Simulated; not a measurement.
# Ge4Gd4Co2, revPBE: a self-consistent calculation at fixed positions

Program: an electronic-structure code (development build), plane waves with its own PAW datasets. The cell is a known structure type with other elements put in, at an estimated volume. It was generated, and needn't be a real material.

## Input

Lengths are in Å, energies in eV and positions fractional. Keys for the starting density, mixing and convergence are left out.

```yaml
crystal:
  lattice:
    - [0.0, 4.228454, 0.0]
    - [5.364812, -2.114227, 0.0]
    - [-0.385763, 2.114227, -8.945587]
  atoms:
    - { symbol: Ge, position: [0.3495, 0.2641, 0.5651] }
    - { symbol: Ge, position: [0.6505, 0.7359, 0.4349] }
    - { symbol: Gd, position: [0.18848, 0.27187, 0.89491] }
    - { symbol: Gd, position: [0.81152, 0.72813, 0.10509] }
    - { symbol: Gd, position: [0.99928, 0.67198, 0.67342] }
    - { symbol: Gd, position: [0.00072, 0.32802, 0.32658] }
    - { symbol: Co, position: [0.2726, 0.9222, 0.377] }
    - { symbol: Co, position: [0.7274, 0.0778, 0.623] }
    - { symbol: Ge, position: [0.497, 0.8693, 0.8753] }
    - { symbol: Ge, position: [0.503, 0.1307, 0.1247] }
kpoints:
  mp_grid: { grid: [5, 4, 2], shift: [0.0, 0.0, 0.5] }
magnetization:
  spin_polarized: false
scf:
  occupations: { method: fermi_dirac, width: 0.1148 }
  lower_state_search: "off"
hamiltonian:
  pseudopotentials: { kind: paw }
  xc: revpbe
basis:
  ecutwfc: 420
```

## Result

- Free energy: -64794.4710 eV per cell, -6479.4471 eV per atom (its zero depends on the PAW datasets)
- Energy extrapolated to zero smearing: -64792.4922 eV per cell
- Valence electrons: 162
- k-points at the start of the run: 20
- Spin: not polarised

Electrons near each atom are the smooth valence density's integral over a sphere (radii in Å: Ge 1.40, Gd 1.40, Co 1.39). The spheres may overlap, only waves up to 11 Å⁻¹ are summed, and the values aren't ionic charges.

| Atom | Electrons |
|---|---|
| Ge 1 | 13.18 |
| Ge 2 | 13.18 |
| Gd 3 | 15.89 |
| Gd 4 | 15.89 |
| Gd 5 | 15.89 |
| Gd 6 | 15.89 |
| Co 7 | 16.76 |
| Co 8 | 16.76 |
| Ge 9 | 13.14 |
| Ge 10 | 13.14 |

Long-wave Fourier components of the smooth valence density, as its integral over the cell times exp(-iG·r), in electrons:

| h k l | d, Å | Re | Im |
|---|---|---|---|
| 0 0 1 | 8.946 | -18.1 | 0.00 |
| 0 1 0 | 5.360 | 23.8 | 0.00 |
| 0 1 -1 | 4.688 | -4.38 | 0.00 |
| 0 1 1 | 4.513 | -0.39 | 0.00 |
| 0 0 2 | 4.473 | 7.75 | 0.00 |
| 1 0 0 | 3.854 | -4.04 | 0.00 |
| 1 -1 1 | 3.854 | -4.04 | 0.00 |
| 1 0 1 | 3.829 | -2.94 | 0.00 |
| 1 -1 0 | 3.829 | -2.94 | 0.00 |
| 0 1 -2 | 3.509 | 8.57 | 0.00 |
| 0 1 2 | 3.364 | 0.84 | 0.00 |
| 1 0 -1 | 3.308 | -6.03 | 0.00 |
| 1 -1 2 | 3.308 | -6.02 | 0.00 |
| 1 0 2 | 3.260 | 15.8 | 0.00 |

This state isn't known to be the ground state.
